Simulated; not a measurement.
# Tm2S4Na2, PBE: a self-consistent calculation at fixed positions

Program: an electronic-structure code (development build), plane waves with its own PAW datasets. The cell matches entry 4030531 of the Crystallography Open Database, at 1.044 times its volume per atom.

## Input

Lengths are in Å, energies in eV and positions fractional. Keys for the starting density, mixing and convergence are left out.

```yaml
crystal:
  lattice:
    - [1.98629921, 1.14678738, 6.6845342]
    - [-1.98629921, 1.14678738, 6.6845342]
    - [0.0, -4.58716983, 13.36906841]
  atoms:
    - { symbol: Tm, position: [0.0, 0.0, 0.0], spin: 2.0 }
    - { symbol: Tm, position: [0.0, 0.0, 0.5], spin: -2.0 }
    - { symbol: S, position: [0.25731, 0.25731, 0.128655] }
    - { symbol: S, position: [0.25731, 0.25731, 0.628655] }
    - { symbol: S, position: [0.74269, 0.74269, 0.371345] }
    - { symbol: S, position: [0.74269, 0.74269, 0.871345] }
    - { symbol: Na, position: [0.5, 0.5, 0.25] }
    - { symbol: Na, position: [0.5, 0.5, 0.75] }
kpoints:
  mp_grid: { grid: [5, 5, 3], shift: [0.0, 0.0, 0.5] }
magnetization:
  spin_polarized: true
scf:
  occupations: { method: gaussian, width: 0.0299 }
hamiltonian:
  pseudopotentials: { kind: paw }
  xc: pbe
basis:
  ecutwfc: 420
```

## Result

- Free energy: -32417.5390 eV per cell, -4052.1924 eV per atom (its zero depends on the PAW datasets)
- Energy extrapolated to zero smearing: -32417.5362 eV per cell
- Valence electrons: 88
- k-points at the start of the run: 24
- Spin: collinear
- Total spin moment of the cell: about 0.0 μB

Electrons near each atom are the smooth valence density's integral over a sphere (radii in Å: Tm 1.40, S 1.32, Na 1.40). The spheres may overlap, only waves up to 11 Å⁻¹ are summed, and the values aren't ionic charges. The spin moments are the program's own, from other spheres that don't overlap.

| Atom | Electrons | Spin moment, μB |
|---|---|---|
| Tm 1 | 20.74 | 1.67 |
| Tm 2 | 20.74 | -1.67 |
| S 3 | 5.36 | 0.03 |
| S 4 | 5.36 | -0.03 |
| S 5 | 5.36 | -0.03 |
| S 6 | 5.36 | 0.03 |
| Na 7 | 8.22 | 0.00 |
| Na 8 | 8.22 | 0.00 |

Long-wave Fourier components of the smooth valence density, as its integral over the cell times exp(-iG·r), in electrons:

| h k l | d, Å | Re | Im |
|---|---|---|---|
| 1 1 2 | 6.684 | 27.9 | 0.00 |
| 0 0 2 | 3.391 | 18.8 | 0.00 |
| 0 1 0 | 3.391 | 18.8 | 0.00 |
| 1 0 0 | 3.391 | 18.8 | 0.00 |
| 2 2 4 | 3.342 | 34.9 | 0.00 |
| 0 1 2 | 3.254 | 34.3 | 0.00 |
| 1 0 2 | 3.254 | 34.3 | 0.00 |
| 1 1 0 | 3.254 | 34.3 | 0.00 |
| 1 1 4 | 2.837 | 52.8 | 0.00 |
| 1 2 2 | 2.837 | 52.8 | 0.00 |
| 2 1 2 | 2.837 | 52.8 | 0.00 |
| 1 2 4 | 2.611 | 14.3 | 0.00 |
| 2 1 4 | 2.611 | 14.3 | 0.00 |
| 2 2 2 | 2.611 | 14.3 | 0.00 |

This state isn't known to be the ground state. An open f shell has many self-consistent states, and a run often ends in a higher one.
